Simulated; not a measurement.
# AuGd, r2SCAN: a self-consistent calculation at fixed positions

Program: an electronic-structure code (development build), plane waves with its own PAW datasets. The cell is strained, with displaced atoms. It was generated, and needn't be a real material.

## Input

Lengths are in Å, energies in eV and positions fractional. Keys for the starting density, mixing and convergence are left out.

```yaml
crystal:
  lattice:
    - [3.64829, -0.014754, -0.032119]
    - [-0.014754, 3.602281, -0.049581]
    - [-0.032119, -0.049581, 3.635869]
  atoms:
    - { symbol: Au, position: [0.984864, 0.98015, 0.988668] }
    - { symbol: Gd, position: [0.486796, 0.556724, 0.571941] }
kpoints:
  mp_grid: { grid: [5, 5, 5], shift: [0.0, 0.0, 0.0] }
magnetization:
  spin_polarized: false
scf:
  occupations: { method: tetrahedron }
hamiltonian:
  pseudopotentials: { kind: paw }
  xc: r2scan
basis:
  ecutwfc: 500
```

## Result

- Free energy: -22503.3125 eV per cell, -11251.6563 eV per atom (its zero depends on the PAW datasets)
- Valence electrons: 37
- k-points at the start of the run: 63
- Spin: not polarised

Electrons near each atom are the smooth valence density's integral over a sphere (radii in Å: Au 1.40, Gd 1.40). The spheres may overlap, only waves up to 11 Å⁻¹ are summed, and the values aren't ionic charges.

| Atom | Electrons |
|---|---|
| Au 1 | 17.97 |
| Gd 2 | 15.90 |

Long-wave Fourier components of the smooth valence density, as the integral over the cell of the density times exp(-iG·r), in electrons:

| h k l | d, Å | Re | Im |
|---|---|---|---|
| 1 0 0 | 3.648 | 1.46 | 0.29 |
| 0 0 1 | 3.634 | 2.65 | 6.32 |
| 0 1 0 | 3.601 | 2.11 | 5.94 |
| 1 0 -1 | 2.598 | 18.1 | 4.94 |
| 0 1 -1 | 2.594 | 19.3 | 1.42 |
| 1 -1 0 | 2.574 | 18.3 | 3.58 |
| 1 0 1 | 2.552 | 18.2 | -1.61 |
| 1 1 0 | 2.552 | 18.4 | -0.27 |
| 0 1 1 | 2.524 | 15.8 | -4.54 |
| 1 1 -1 | 2.121 | 0.38 | -0.16 |
| 1 -1 1 | 2.107 | 0.33 | 0.41 |
| 1 -1 -1 | 2.093 | 2.94 | -6.36 |
| 1 1 1 | 2.058 | 1.73 | 6.76 |
| 2 0 0 | 1.824 | 11.4 | 2.06 |

This state isn't known to be the ground state. Spin polarisation was switched off, and a magnetic state may lie much lower.
